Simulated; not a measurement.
# HfPt, a composed functional: a self-consistent calculation at fixed positions

Program: an electronic-structure code (development build), plane waves with its own PAW datasets. The cell is strained, with displaced atoms. It was generated, and needn't be a real material.

## Input

Lengths are in Å, energies in eV and positions fractional. Keys for the starting density, mixing and convergence are left out.

```yaml
crystal:
  lattice:
    - [3.234402, 0.000266, 0.002621]
    - [0.000266, 3.265503, 0.000225]
    - [0.002621, 0.000225, 3.227933]
  atoms:
    - { symbol: Hf, position: [0.970758, 0.945668, 0.980505] }
    - { symbol: Pt, position: [0.500064, 0.465962, 0.398983] }
kpoints:
  mp_grid: { grid: [6, 6, 6], shift: [0.0, 0.5, 0.0] }
magnetization:
  spin_polarized: false
scf:
  occupations: { method: fermi_dirac }
  lower_state_search: "off"
hamiltonian:
  pseudopotentials: { kind: paw }
  xc: { exchange: pbe, correlation: pbe }
basis:
  ecutwfc: 420
```

## Result

- Free energy: -28245.8903 eV per cell, -14122.9452 eV per atom (its zero depends on the PAW datasets)
- Energy extrapolated to zero smearing: -28245.8575 eV per cell
- Valence electrons: 44
- k-points at the start of the run: 108
- Spin: not polarised

Electrons near each atom are the smooth valence density's integral over a sphere (radii in Å: Hf 1.40, Pt 1.40). The spheres may overlap, only waves up to 11 Å⁻¹ are summed, and the values aren't ionic charges.

| Atom | Electrons |
|---|---|
| Hf 1 | 24.22 |
| Pt 2 | 17.29 |

Long-wave Fourier components of the smooth valence density, as its integral over the cell times exp(-iG·r), in electrons:

| h k l | d, Å | Re | Im |
|---|---|---|---|
| 0 1 0 | 3.265 | 5.84 | 3.67 |
| 1 0 0 | 3.234 | 6.29 | 3.36 |
| 0 0 1 | 3.228 | 8.75 | -4.73 |
| 1 1 0 | 2.298 | 19.9 | 8.71 |
| 1 -1 0 | 2.298 | 21.6 | -3.89 |
| 0 1 1 | 2.296 | 17.8 | 12.2 |
| 0 1 -1 | 2.296 | 20.9 | -0.20 |
| 1 0 1 | 2.287 | 19.6 | 8.88 |
| 1 0 -1 | 2.283 | 20.2 | -3.82 |
| 1 1 1 | 1.873 | 5.27 | 2.61 |
| 1 -1 1 | 1.873 | 6.15 | -2.65 |
| 1 1 -1 | 1.871 | 5.27 | 6.64 |
| 1 -1 -1 | 1.871 | 7.11 | 1.04 |
| 0 2 0 | 1.633 | 10.8 | 7.45 |

This state isn't known to be the ground state.
